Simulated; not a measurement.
# Rb2BrCl6, r2SCAN: a self-consistent calculation at fixed positions

Program: an electronic-structure code (development build), plane waves with its own PAW datasets. The cell is a known structure type with other elements put in, then strained and with its atoms displaced. It was generated, and needn't be a real material.

## Input

Lengths are in Å, energies in eV and positions fractional. Keys for the starting density, mixing and convergence are left out.

```yaml
crystal:
  lattice:
    - [-0.026423, 4.969836, 4.998742]
    - [4.958796, 0.015876, 4.956443]
    - [4.94153, 4.910271, 0.033142]
  atoms:
    - { symbol: Rb, position: [0.275767, 0.22753, 0.219537] }
    - { symbol: Rb, position: [0.763297, 0.702481, 0.759506] }
    - { symbol: Br, position: [0.996693, 0.027802, 0.019317] }
    - { symbol: Cl, position: [0.768378, 0.27704, 0.175439] }
    - { symbol: Cl, position: [0.270967, 0.728886, 0.218687] }
    - { symbol: Cl, position: [0.244568, 0.770606, 0.787008] }
    - { symbol: Cl, position: [0.742156, 0.212345, 0.750347] }
    - { symbol: Cl, position: [0.21685, 0.241625, 0.760662] }
    - { symbol: Cl, position: [0.768459, 0.779489, 0.222503] }
kpoints:
  mp_grid: { grid: [3, 3, 3], shift: [0.5, 0.0, 0.0] }
magnetization:
  spin_polarized: false
scf:
  occupations: { method: methfessel_paxton, width: 0.0272 }
  lower_state_search: "off"
hamiltonian:
  pseudopotentials: { kind: paw }
  xc: r2scan
basis:
  ecutwfc: 500
```

## Result

- Free energy: -15856.1773 eV per cell, -1761.7975 eV per atom (its zero depends on the PAW datasets)
- Energy extrapolated to zero smearing: -15856.1774 eV per cell
- Valence electrons: 67
- k-points at the start of the run: 14
- Spin: not polarised

Electrons near each atom are the smooth valence density's integral over a sphere (radii in Å: Rb 1.40, Br 1.40, Cl 1.28). The spheres may overlap, only waves up to 11 Å⁻¹ are summed, and the values aren't ionic charges.

| Atom | Electrons |
|---|---|
| Rb 1 | 7.45 |
| Rb 2 | 7.47 |
| Br 3 | 6.55 |
| Cl 4 | 6.39 |
| Cl 5 | 6.22 |
| Cl 6 | 6.22 |
| Cl 7 | 6.19 |
| Cl 8 | 6.28 |
| Cl 9 | 6.20 |

Long-wave Fourier components of the smooth valence density, as its integral over the cell times exp(-iG·r), in electrons:

| h k l | d, Å | Re | Im |
|---|---|---|---|
| 1 0 0 | 5.768 | 6.29 | 0.26 |
| 1 1 1 | 5.727 | 9.12 | -1.33 |
| 0 1 0 | 5.702 | 5.76 | -0.88 |
| 0 0 1 | 5.676 | 13.3 | 0.34 |
| 0 1 1 | 4.963 | 3.35 | -1.75 |
| 1 1 0 | 4.961 | 2.93 | -2.23 |
| 1 0 1 | 4.931 | 1.99 | 1.48 |
| 2 1 1 | 3.524 | 5.04 | -3.71 |
| 1 -1 0 | 3.514 | 4.12 | -0.72 |
| 1 0 -1 | 3.512 | 5.50 | -1.27 |
| 1 2 1 | 3.506 | 3.75 | 7.86 |
| 1 1 2 | 3.483 | 5.94 | -1.48 |
| 0 1 -1 | 3.471 | 3.83 | -0.51 |
| 2 1 0 | 3.006 | 0.37 | -0.95 |

This state isn't known to be the ground state.
